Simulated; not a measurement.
# Zr2Br2O8, a composed functional: a self-consistent calculation at fixed positions

Program: an electronic-structure code (development build), plane waves with its own PAW datasets. The cell is a known structure type with other elements put in, then strained and with its atoms displaced. It was generated, and needn't be a real material.

## Input

Lengths are in Å, energies in eV and positions fractional. Keys for the starting density, mixing and convergence are left out.

```yaml
crystal:
  lattice:
    - [5.02506, -0.00329, 0.008361]
    - [-0.003982, 6.130885, 0.014855]
    - [-0.076972, 0.012959, 5.349763]
  atoms:
    - { symbol: Zr, position: [0.496413, 0.676134, 0.249011] }
    - { symbol: Zr, position: [0.490769, 0.328913, 0.755106] }
    - { symbol: Br, position: [0.992859, 0.181818, 0.252037] }
    - { symbol: Br, position: [0.006837, 0.820743, 0.751221] }
    - { symbol: O, position: [0.220071, 0.109246, 0.930792] }
    - { symbol: O, position: [0.779305, 0.102488, 0.570734] }
    - { symbol: O, position: [0.78432, 0.890717, 0.061741] }
    - { symbol: O, position: [0.212673, 0.8913, 0.433077] }
    - { symbol: O, position: [0.260452, 0.378005, 0.398411] }
    - { symbol: O, position: [0.749738, 0.378626, 0.105157] }
    - { symbol: O, position: [0.75402, 0.615154, 0.597965] }
    - { symbol: O, position: [0.25885, 0.621629, 0.900837] }
kpoints:
  mp_grid: { grid: [4, 3, 4], shift: [0.0, 0.0, 0.0] }
magnetization:
  spin_polarized: false
scf:
  occupations: { method: fermi_dirac }
  lower_state_search: "off"
hamiltonian:
  pseudopotentials: { kind: paw }
  xc: { exchange: r2scan, correlation: pbe }
basis:
  ecutwfc: 500
```

## Result

- Free energy: -18512.8770 eV per cell, -1542.7397 eV per atom (its zero depends on the PAW datasets)
- Energy extrapolated to zero smearing: -18512.7874 eV per cell
- Valence electrons: 86
- k-points at the start of the run: 26
- Spin: not polarised

Electrons near each atom are the smooth valence density's integral over a sphere (radii in Å: Zr 1.40, Br 1.40, O 0.95). The spheres may overlap, only waves up to 11 Å⁻¹ are summed, and the values aren't ionic charges.

| Atom | Electrons |
|---|---|
| Zr 1 | 9.75 |
| Zr 2 | 9.77 |
| Br 3 | 6.29 |
| Br 4 | 6.30 |
| O 5 | 5.60 |
| O 6 | 5.57 |
| O 7 | 5.60 |
| O 8 | 5.61 |
| O 9 | 5.66 |
| O 10 | 5.68 |
| O 11 | 5.64 |
| O 12 | 5.69 |

Long-wave Fourier components of the smooth valence density, as its integral over the cell times exp(-iG·r), in electrons:

| h k l | d, Å | Re | Im |
|---|---|---|---|
| 0 1 0 | 6.131 | -3.12 | 0.10 |
| 0 0 1 | 5.350 | 0.28 | 0.09 |
| 1 0 0 | 5.025 | -4.04 | -0.65 |
| 0 1 1 | 4.041 | 3.36 | 0.22 |
| 0 1 -1 | 4.021 | -3.33 | -0.29 |
| 1 -1 0 | 3.889 | 13.5 | -0.01 |
| 1 1 0 | 3.884 | 13.4 | 0.51 |
| 1 0 -1 | 3.686 | -0.88 | -0.16 |
| 1 0 1 | 3.639 | 0.09 | -0.13 |
| 1 -1 -1 | 3.165 | -14.0 | -0.13 |
| 1 1 -1 | 3.153 | 14.5 | 0.38 |
| 1 1 1 | 3.133 | -14.5 | -0.52 |
| 1 -1 1 | 3.126 | 14.3 | 1.03 |
| 0 2 0 | 3.065 | -4.91 | 0.36 |

This state isn't known to be the ground state.
